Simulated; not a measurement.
# HgW, PBE with spin-orbit coupling: a self-consistent calculation at fixed positions

Program: an electronic-structure code (development build), plane waves with its own PAW datasets. The cell is a known structure type with other elements put in, at an estimated volume. It was generated, and needn't be a real material.

## Input

Lengths are in Å, energies in eV and positions fractional. Keys for the starting density, mixing and convergence are left out.

```yaml
crystal:
  lattice:
    - [1.71102948, 2.96358545, 0.0]
    - [-1.71102948, 2.96358545, 0.0]
    - [0.0, 0.0, 3.35101241]
  atoms:
    - { symbol: Hg, position: [0.0, 0.0, 0.0] }
    - { symbol: W, position: [0.3333, 0.3334, 0.5], spin: 1, spin_axis: [0.0, 0.0, 1.0] }
kpoints:
  mp_grid: { grid: [6, 6, 5], shift: [0.0, 0.0, 0.5] }
magnetization:
  noncollinear: true
  spin_orbit: true
scf:
  occupations: { method: fermi_dirac }
hamiltonian:
  pseudopotentials: { kind: paw_fr }
  xc: pbe
basis:
  ecutwfc: 420
```

## Result

- Free energy: -24259.5049 eV per cell, -12129.7525 eV per atom (its zero depends on the PAW datasets)
- Energy extrapolated to zero smearing: -24259.4722 eV per cell
- Valence electrons: 34
- k-points at the start of the run: 63
- Spin: spinor wavefunctions, with every site's spin moment under 0.01 μB

Electrons near each atom are the smooth valence density's integral over a sphere (radii in Å: Hg 1.40, W 1.40). The spheres may overlap, only waves up to 11 Å⁻¹ are summed, and the values aren't ionic charges.

| Atom | Electrons |
|---|---|
| Hg 1 | 19.31 |
| W 2 | 12.61 |

Long-wave Fourier components of the smooth valence density, as its integral over the cell times exp(-iG·r), in electrons:

| h k l | d, Å | Re | Im |
|---|---|---|---|
| 0 0 1 | 3.351 | 5.33 | 0.00 |
| 0 1 0 | 2.964 | 8.69 | -6.24 |
| 1 0 0 | 2.964 | 8.69 | -6.24 |
| 1 1 0 | 2.964 | 8.69 | 6.24 |
| 0 1 1 | 2.220 | 11.3 | 4.10 |
| 0 1 -1 | 2.220 | 11.3 | 4.10 |
| 1 0 1 | 2.220 | 11.3 | 4.10 |
| 1 0 -1 | 2.220 | 11.3 | 4.10 |
| 1 1 1 | 2.220 | 11.3 | -4.10 |
| 1 1 -1 | 2.220 | 11.3 | -4.10 |
| 1 2 0 | 1.711 | 8.58 | 0.00 |
| 1 -1 0 | 1.711 | 8.58 | 0.00 |
| 2 1 0 | 1.711 | 8.58 | 0.00 |
| 0 0 2 | 1.675 | 8.09 | 0.00 |

This state isn't known to be the ground state.
